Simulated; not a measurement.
# Sc2H4, a composed functional: a self-consistent calculation at fixed positions

Program: an electronic-structure code (development build), plane waves with its own PAW datasets. The cell is disordered. It was generated, and needn't be a real material.

## Input

Lengths are in Å, energies in eV and positions fractional. Keys for the starting density, mixing and convergence are left out.

```yaml
crystal:
  lattice:
    - [3.141366, 0.415696, 0.457735]
    - [-0.323303, 4.206855, 0.817806]
    - [-0.733992, -0.333426, 4.515852]
  atoms:
    - { symbol: Sc, position: [0.523185, 0.979932, 0.992815] }
    - { symbol: Sc, position: [0.951839, 0.501611, 0.633777] }
    - { symbol: H, position: [0.098076, 0.190885, 0.282018] }
    - { symbol: H, position: [0.68953, 0.108172, 0.471628] }
    - { symbol: H, position: [0.412648, 0.783842, 0.432941] }
    - { symbol: H, position: [0.062283, 0.696656, 0.192968] }
kpoints:
  mp_grid: { grid: [6, 4, 4], shift: [0.0, 0.5, 0.5] }
magnetization:
  spin_polarized: false
scf:
  occupations: { method: fermi_dirac }
  lower_state_search: "off"
hamiltonian:
  pseudopotentials: { kind: paw }
  xc:
    exchange: { pbe: { weight: 1.0, kappa: 0.64, mu: 0.1215 } }
    correlation: pbe
basis:
  ecutwfc: 420
```

## Result

- Free energy: -4274.9191 eV per cell, -712.4865 eV per atom (its zero depends on the PAW datasets)
- Energy extrapolated to zero smearing: -4274.8648 eV per cell
- Valence electrons: 26
- k-points at the start of the run: 48
- Spin: not polarised

Electrons near each atom are the smooth valence density's integral over a sphere (radii in Å: Sc 1.40, H 0.66). The spheres may overlap, only waves up to 11 Å⁻¹ are summed, and the values aren't ionic charges.

| Atom | Electrons |
|---|---|
| Sc 1 | 9.56 |
| Sc 2 | 9.55 |
| H 3 | 0.56 |
| H 4 | 0.55 |
| H 5 | 0.61 |
| H 6 | 0.61 |

Long-wave Fourier components of the smooth valence density, as its integral over the cell times exp(-iG·r), in electrons:

| h k l | d, Å | Re | Im |
|---|---|---|---|
| 0 0 1 | 4.546 | 1.31 | 4.45 |
| 0 1 0 | 4.247 | 0.74 | 1.39 |
| 0 1 1 | 3.328 | 10.7 | -3.98 |
| 1 0 0 | 3.189 | 0.12 | 2.50 |
| 0 1 -1 | 2.919 | 9.34 | 5.33 |
| 1 1 0 | 2.660 | -10.6 | -1.48 |
| 1 0 -1 | 2.657 | -6.44 | -3.56 |
| 1 0 1 | 2.567 | -9.86 | 2.30 |
| 1 -1 0 | 2.453 | -10.6 | 0.33 |
| 1 1 1 | 2.350 | -1.17 | -2.34 |
| 0 0 2 | 2.273 | 4.20 | -4.07 |
| 1 -1 -1 | 2.259 | -2.10 | 4.99 |
| 1 1 -1 | 2.246 | -2.82 | 4.75 |
| 0 2 0 | 2.123 | 7.69 | 0.18 |

This state isn't known to be the ground state.
